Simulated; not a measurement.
# TeCs2Br6, PBE: a self-consistent calculation at fixed positions

Program: an electronic-structure code (development build), plane waves with its own PAW datasets. The cell is a known structure type with other elements put in, then strained and with its atoms displaced. It was generated, and needn't be a real material.

## Input

Lengths are in Å, energies in eV and positions fractional. Keys for the starting density, mixing and convergence are left out.

```yaml
crystal:
  lattice:
    - [-0.16139, 5.427627, 5.282741]
    - [5.403769, -0.217048, 5.3384]
    - [5.31507, 5.394586, -0.128349]
  atoms:
    - { symbol: Te, position: [0.006177, 0.965953, 0.0046] }
    - { symbol: Cs, position: [0.25722, 0.23176, 0.257655] }
    - { symbol: Cs, position: [0.752824, 0.762794, 0.752745] }
    - { symbol: Br, position: [0.735964, 0.236157, 0.242029] }
    - { symbol: Br, position: [0.270111, 0.749825, 0.221478] }
    - { symbol: Br, position: [0.22932, 0.774123, 0.752273] }
    - { symbol: Br, position: [0.752345, 0.280944, 0.742231] }
    - { symbol: Br, position: [0.246905, 0.22231, 0.761046] }
    - { symbol: Br, position: [0.754732, 0.769206, 0.228816] }
kpoints:
  mp_grid: { grid: [3, 3, 3], shift: [0.5, 0.5, 0.5] }
magnetization:
  spin_polarized: false
scf:
  occupations: { method: fermi_dirac }
  lower_state_search: "off"
hamiltonian:
  pseudopotentials: { kind: paw }
  xc: pbe
basis:
  ecutwfc: 420
```

## Result

- Free energy: -35029.2482 eV per cell, -3892.1387 eV per atom (its zero depends on the PAW datasets)
- Energy extrapolated to zero smearing: -35029.2481 eV per cell
- Valence electrons: 76
- k-points at the start of the run: 14
- Spin: not polarised

Electrons near each atom are the smooth valence density's integral over a sphere (radii in Å: Te 1.40, Cs 1.40, Br 1.40). The spheres may overlap, only waves up to 11 Å⁻¹ are summed, and the values aren't ionic charges.

| Atom | Electrons |
|---|---|
| Te 1 | 14.05 |
| Cs 2 | 6.68 |
| Cs 3 | 6.68 |
| Br 4 | 6.07 |
| Br 5 | 6.07 |
| Br 6 | 6.17 |
| Br 7 | 6.03 |
| Br 8 | 6.10 |
| Br 9 | 6.18 |

Long-wave Fourier components of the smooth valence density, as the integral over the cell of the density times exp(-iG·r), in electrons:

| h k l | d, Å | Re | Im |
|---|---|---|---|
| 0 1 0 | 6.421 | 16.7 | 2.68 |
| 1 0 0 | 6.336 | 13.3 | -0.35 |
| 0 0 1 | 6.288 | 15.7 | -0.19 |
| 1 1 1 | 6.092 | 16.0 | 1.95 |
| 1 0 1 | 5.513 | 11.3 | 1.09 |
| 0 1 1 | 5.436 | 11.3 | 3.55 |
| 1 1 0 | 5.372 | 11.2 | 1.24 |
| 1 -1 0 | 3.963 | 11.6 | -4.96 |
| 0 1 -1 | 3.915 | 11.8 | 4.55 |
| 1 0 -1 | 3.849 | 11.5 | -2.04 |
| 1 2 1 | 3.793 | 11.0 | 1.27 |
| 1 1 2 | 3.784 | 11.6 | -0.12 |
| 2 1 1 | 3.783 | 11.2 | 2.72 |
| 1 -1 1 | 3.383 | 11.7 | -2.51 |

This state isn't known to be the ground state.
